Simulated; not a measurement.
# Sc2P2Li2, PBE: a self-consistent calculation at fixed positions

Program: an electronic-structure code (development build), plane waves with its own PAW datasets. The cell is a known structure type with other elements put in, at an estimated volume. It was generated, and needn't be a real material.

## Input

Lengths are in Å, energies in eV and positions fractional. Keys for the starting density, mixing and convergence are left out.

```yaml
crystal:
  lattice:
    - [4.306464, 0.0, 0.0]
    - [0.0, 4.306464, 0.0]
    - [0.0, 0.0, 6.207019]
  atoms:
    - { symbol: Sc, position: [0.0, 0.0, 0.0] }
    - { symbol: Sc, position: [0.5, 0.5, 0.0] }
    - { symbol: P, position: [0.0, 0.5, 0.7638] }
    - { symbol: P, position: [0.5, 0.0, 0.2362] }
    - { symbol: Li, position: [0.0, 0.0, 0.5] }
    - { symbol: Li, position: [0.5, 0.5, 0.5] }
kpoints:
  mp_grid: { grid: [4, 4, 3], shift: [0.5, 0.5, 0.5] }
magnetization:
  spin_polarized: false
scf:
  occupations: { method: fermi_dirac }
  lower_state_search: "off"
hamiltonian:
  pseudopotentials: { kind: paw }
  xc: pbe
basis:
  ecutwfc: 420
```

## Result

- Free energy: -6197.5714 eV per cell, -1032.9286 eV per atom (its zero depends on the PAW datasets)
- Energy extrapolated to zero smearing: -6197.5017 eV per cell
- Valence electrons: 38
- k-points at the start of the run: 6
- Spin: not polarised

Electrons near each atom are the smooth valence density's integral over a sphere (radii in Å: Sc 1.40, P 1.39, Li 1.40). The spheres may overlap, only waves up to 11 Å⁻¹ are summed, and the values aren't ionic charges.

| Atom | Electrons |
|---|---|
| Sc 1 | 9.74 |
| Sc 2 | 9.74 |
| P 3 | 4.66 |
| P 4 | 4.66 |
| Li 5 | 2.62 |
| Li 6 | 2.62 |

Long-wave Fourier components of the smooth valence density, as its integral over the cell times exp(-iG·r), in electrons:

| h k l | d, Å | Re | Im |
|---|---|---|---|
| 0 0 1 | 6.207 | 14.4 | 0.00 |
| 0 1 1 | 3.538 | 0.00 | -4.97 |
| 0 1 -1 | 3.538 | 0.00 | 4.97 |
| 1 0 1 | 3.538 | 0.00 | 4.97 |
| 1 0 -1 | 3.538 | 0.00 | -4.97 |
| 0 0 2 | 3.103 | 12.9 | 0.00 |
| 1 1 0 | 3.045 | 12.6 | 0.00 |
| 1 -1 0 | 3.045 | 12.6 | 0.00 |
| 1 1 1 | 2.734 | 7.88 | 0.00 |
| 1 1 -1 | 2.734 | 7.88 | 0.00 |
| 1 -1 1 | 2.734 | 7.88 | 0.00 |
| 1 -1 -1 | 2.734 | 7.88 | 0.00 |
| 0 1 2 | 2.518 | 0.00 | -0.55 |
| 0 1 -2 | 2.518 | 0.00 | 0.55 |

This state isn't known to be the ground state.
